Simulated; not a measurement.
# Cu4Ca2O6, r2SCAN: a self-consistent calculation at fixed positions

Program: an electronic-structure code (development build), plane waves with its own PAW datasets. The cell is a known structure type with other elements put in, at an estimated volume. It was generated, and needn't be a real material.

## Input

Lengths are in Å, energies in eV and positions fractional. Keys for the starting density, mixing and convergence are left out.

```yaml
crystal:
  lattice:
    - [3.768061, 0.0, 0.0]
    - [0.0, 10.30504, 0.0]
    - [0.0, 0.0, 3.181791]
  atoms:
    - { symbol: Cu, position: [0.75, 0.0711, 0.2456] }
    - { symbol: Cu, position: [0.75, 0.4289, 0.2456] }
    - { symbol: Cu, position: [0.25, 0.9289, 0.7544] }
    - { symbol: Cu, position: [0.25, 0.5711, 0.7544] }
    - { symbol: Ca, position: [0.25, 0.25, 0.753] }
    - { symbol: Ca, position: [0.75, 0.75, 0.247] }
    - { symbol: O, position: [0.25, 0.0698, 0.24] }
    - { symbol: O, position: [0.25, 0.4302, 0.24] }
    - { symbol: O, position: [0.75, 0.9302, 0.76] }
    - { symbol: O, position: [0.75, 0.5698, 0.76] }
    - { symbol: O, position: [0.75, 0.25, 0.5095] }
    - { symbol: O, position: [0.25, 0.75, 0.4905] }
kpoints:
  mp_grid: { grid: [5, 2, 6], shift: [0.5, 0.0, 0.5] }
magnetization:
  spin_polarized: false
scf:
  occupations: { method: fermi_dirac, width: 0.1307 }
  lower_state_search: "off"
hamiltonian:
  pseudopotentials: { kind: paw }
  xc: r2scan
basis:
  ecutwfc: 500
```

## Result

- Free energy: -33580.4561 eV per cell, -2798.3713 eV per atom (its zero depends on the PAW datasets)
- Energy extrapolated to zero smearing: -33580.3457 eV per cell
- Valence electrons: 132
- k-points at the start of the run: 18
- Spin: not polarised

Electrons near each atom are the smooth valence density's integral over a sphere (radii in Å: Cu 1.40, Ca 1.40, O 0.95). The spheres may overlap, only waves up to 11 Å⁻¹ are summed, and the values aren't ionic charges.

| Atom | Electrons |
|---|---|
| Cu 1 | 19.17 |
| Cu 2 | 19.17 |
| Cu 3 | 19.17 |
| Cu 4 | 19.17 |
| Ca 5 | 9.07 |
| Ca 6 | 9.07 |
| O 7 | 5.76 |
| O 8 | 5.76 |
| O 9 | 5.76 |
| O 10 | 5.76 |
| O 11 | 5.78 |
| O 12 | 5.78 |

Long-wave Fourier components of the smooth valence density, as its integral over the cell times exp(-iG·r), in electrons:

| h k l | d, Å | Re | Im |
|---|---|---|---|
| 0 2 0 | 5.152 | 29.9 | 0.00 |
| 1 1 0 | 3.539 | 15.4 | 0.00 |
| 1 -1 0 | 3.539 | -15.4 | 0.00 |
| 0 0 1 | 3.182 | -6.35 | 0.00 |
| 0 1 1 | 3.040 | -20.8 | 0.00 |
| 0 1 -1 | 3.040 | 20.8 | 0.00 |
| 0 2 1 | 2.707 | 9.83 | 0.00 |
| 0 2 -1 | 2.707 | 9.83 | 0.00 |
| 0 4 0 | 2.576 | 3.53 | 0.00 |
| 1 3 0 | 2.538 | 38.3 | 0.00 |
| 1 -3 0 | 2.538 | -38.3 | 0.00 |
| 1 0 1 | 2.431 | 45.6 | 0.00 |
| 1 0 -1 | 2.431 | -45.6 | 0.00 |
| 1 1 1 | 2.366 | -7.38 | 0.00 |

This state isn't known to be the ground state.
